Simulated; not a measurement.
# LuS2Na, r2SCAN with spin-orbit coupling: a self-consistent calculation at fixed positions

Program: an electronic-structure code (development build), plane waves with its own PAW datasets. The cell matches entry 4030533 of the Crystallography Open Database, at 1.033 times its volume per atom.

## Input

Lengths are in Å, energies in eV and positions fractional. Keys for the starting density, mixing and convergence are left out.

```yaml
crystal:
  lattice:
    - [1.964778, 3.403095, 0.0]
    - [-1.964778, 3.403095, 0.0]
    - [0.0, -2.268727, 6.640003]
  atoms:
    - { symbol: Lu, position: [0.0, 0.0, 0.0] }
    - { symbol: S, position: [0.25716, 0.25716, 0.77148] }
    - { symbol: S, position: [0.74284, 0.74284, 0.22852] }
    - { symbol: Na, position: [0.5, 0.5, 0.5] }
kpoints:
  mp_grid: { grid: [5, 5, 3], shift: [0.0, 0.0, 0.0] }
magnetization:
  noncollinear: true
  spin_orbit: true
scf:
  occupations: { method: gaussian, width: 0.0699 }
hamiltonian:
  pseudopotentials: { kind: paw_fr }
  xc: r2scan
basis:
  ecutwfc: 500
```

## Result

- Free energy: -18026.8638 eV per cell, -4506.7159 eV per atom (its zero depends on the PAW datasets)
- Energy extrapolated to zero smearing: -18026.8638 eV per cell
- Valence electrons: 46
- k-points at the start of the run: 24
- Spin: spinor wavefunctions, with every site's spin moment under 0.01 μB

Electrons near each atom are the smooth valence density's integral over a sphere (radii in Å: Lu 1.40, S 1.32, Na 1.40). The spheres may overlap, only waves up to 11 Å⁻¹ are summed, and the values aren't ionic charges.

| Atom | Electrons |
|---|---|
| Lu 1 | 22.78 |
| S 2 | 5.43 |
| S 3 | 5.43 |
| Na 4 | 8.25 |

Long-wave Fourier components of the smooth valence density, as its integral over the cell times exp(-iG·r), in electrons:

| h k l | d, Å | Re | Im |
|---|---|---|---|
| 0 0 1 | 6.640 | 15.8 | 0.00 |
| 1 0 0 | 3.354 | 10.9 | 0.00 |
| 0 1 0 | 3.354 | 10.9 | 0.00 |
| 1 1 -1 | 3.354 | 10.9 | 0.00 |
| 0 0 2 | 3.320 | 19.0 | 0.00 |
| 1 0 -1 | 3.220 | 18.6 | 0.00 |
| 0 1 -1 | 3.220 | 18.6 | 0.00 |
| 1 1 0 | 3.220 | 18.6 | 0.00 |
| 1 0 1 | 2.810 | 27.7 | 0.00 |
| 1 1 -2 | 2.810 | 27.7 | 0.00 |
| 0 1 1 | 2.810 | 27.7 | 0.00 |
| 1 0 -2 | 2.588 | 8.47 | 0.00 |
| 0 1 -2 | 2.588 | 8.47 | 0.00 |
| 1 1 1 | 2.588 | 8.47 | 0.00 |

This state isn't known to be the ground state.
